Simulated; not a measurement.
# YSb2, PBE: a self-consistent calculation at fixed positions

Program: an electronic-structure code (development build), plane waves with its own PAW datasets. The cell is a known structure type with other elements put in, then strained and with its atoms displaced. It was generated, and needn't be a real material.

## Input

Lengths are in Å, energies in eV and positions fractional. Keys for the starting density, mixing and convergence are left out.

```yaml
crystal:
  lattice:
    - [3.114932, 5.144508, 0.005424]
    - [-2.995963, 5.075821, 0.080455]
    - [-0.071555, 0.047285, 5.599005]
  atoms:
    - { symbol: "Y", position: [0.976311, 0.019805, 0.985261] }
    - { symbol: Sb, position: [0.317909, 0.334822, 0.49814] }
    - { symbol: Sb, position: [0.681391, 0.66639, 0.497183] }
kpoints:
  mp_grid: { grid: [4, 4, 3], shift: [0.5, 0.5, 0.0] }
magnetization:
  spin_polarized: false
scf:
  occupations: { method: methfessel_paxton, width: 0.0885 }
  lower_state_search: "off"
hamiltonian:
  pseudopotentials: { kind: paw }
  xc: pbe
basis:
  ecutwfc: 420
```

## Result

- Free energy: -16814.4257 eV per cell, -5604.8086 eV per atom (its zero depends on the PAW datasets)
- Energy extrapolated to zero smearing: -16814.4258 eV per cell
- Valence electrons: 41
- k-points at the start of the run: 24
- Spin: not polarised

Electrons near each atom are the smooth valence density's integral over a sphere (radii in Å: Y 1.40, Sb 1.40). The spheres may overlap, only waves up to 11 Å⁻¹ are summed, and the values aren't ionic charges.

| Atom | Electrons |
|---|---|
| Y 1 | 8.52 |
| Sb 2 | 12.81 |
| Sb 3 | 12.81 |

Long-wave Fourier components of the smooth valence density, as its integral over the cell times exp(-iG·r), in electrons:

| h k l | d, Å | Re | Im |
|---|---|---|---|
| 0 0 1 | 5.597 | -17.0 | 0.40 |
| 1 0 0 | 5.297 | -2.41 | 1.18 |
| 0 1 0 | 5.190 | -4.58 | -0.94 |
| 1 1 0 | 5.109 | -6.27 | 0.21 |
| 1 0 -1 | 3.873 | 15.1 | 0.25 |
| 0 1 1 | 3.865 | 17.1 | -0.09 |
| 1 0 1 | 3.822 | 14.9 | 1.69 |
| 1 1 1 | 3.806 | 18.2 | 0.91 |
| 0 1 -1 | 3.749 | 16.5 | -1.55 |
| 1 1 -1 | 3.741 | 18.1 | -0.63 |
| 1 -1 0 | 3.054 | 22.9 | 1.54 |
| 2 1 0 | 3.004 | 22.5 | 0.91 |
| 1 2 0 | 2.946 | 22.3 | -0.60 |
| 0 0 2 | 2.799 | 21.1 | 1.37 |

This state isn't known to be the ground state.
